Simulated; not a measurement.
# TbB2Pd2, PBE: a self-consistent calculation at fixed positions

Program: an electronic-structure code (development build), plane waves with its own PAW datasets. The cell is a known structure type with other elements put in, at an estimated volume. It was generated, and needn't be a real material.

## Input

Lengths are in Å, energies in eV and positions fractional. Keys for the starting density, mixing and convergence are left out.

```yaml
crystal:
  lattice:
    - [0.0, 3.82481491, 0.0]
    - [3.82481491, 0.0, 0.0]
    - [1.91240696, 1.91240696, -4.56775733]
  atoms:
    - { symbol: Tb, position: [0.0, 0.0, 0.0] }
    - { symbol: B, position: [0.385, 0.385, 0.23] }
    - { symbol: B, position: [0.615, 0.615, 0.77] }
    - { symbol: Pd, position: [0.75, 0.25, 0.5] }
    - { symbol: Pd, position: [0.25, 0.75, 0.5] }
kpoints:
  mp_grid: { grid: [5, 5, 4], shift: [0.5, 0.5, 0.0] }
magnetization:
  spin_polarized: true
scf:
  occupations: { method: gaussian, width: 0.1467 }
hamiltonian:
  pseudopotentials: { kind: paw }
  xc: pbe
basis:
  ecutwfc: 420
```

## Result

- Free energy: -24202.9645 eV per cell, -4840.5929 eV per atom (its zero depends on the PAW datasets)
- Energy extrapolated to zero smearing: -24202.9260 eV per cell
- Valence electrons: 61
- k-points at the start of the run: 33
- Spin: collinear
- Total spin moment of the cell: about 6.1 μB

Electrons near each atom are the smooth valence density's integral over a sphere (radii in Å: Tb 1.40, B 1.15, Pd 1.40). The spheres may overlap, only waves up to 11 Å⁻¹ are summed, and the values aren't ionic charges. The spin moments are the program's own, from other spheres that don't overlap.

| Atom | Electrons | Spin moment, μB |
|---|---|---|
| Tb 1 | 16.84 | 5.92 |
| B 2 | 2.73 | 0.00 |
| B 3 | 2.73 | 0.00 |
| Pd 4 | 17.69 | 0.04 |
| Pd 5 | 17.69 | 0.04 |

Long-wave Fourier components of the smooth valence density, as its integral over the cell times exp(-iG·r), in electrons:

| h k l | d, Å | Re | Im |
|---|---|---|---|
| 0 0 1 | 4.568 | -14.0 | 0.00 |
| 0 1 1 | 3.528 | 10.4 | 0.00 |
| 1 0 1 | 3.528 | 10.4 | 0.00 |
| 0 1 0 | 3.528 | 10.4 | 0.00 |
| 1 0 0 | 3.528 | 10.4 | 0.00 |
| 1 1 1 | 2.705 | -8.48 | 0.00 |
| 1 -1 0 | 2.705 | -8.48 | 0.00 |
| 0 1 2 | 2.382 | 10.2 | 0.00 |
| 0 1 -1 | 2.382 | 10.2 | 0.00 |
| 1 0 2 | 2.382 | 10.2 | 0.00 |
| 1 0 -1 | 2.382 | 10.2 | 0.00 |
| 1 1 2 | 2.327 | 27.3 | 0.00 |
| 1 1 0 | 2.327 | 27.3 | 0.00 |
| 1 -1 1 | 2.327 | 27.4 | 0.00 |

This state isn't known to be the ground state. An open f shell has many self-consistent states, and a run often ends in a higher one.
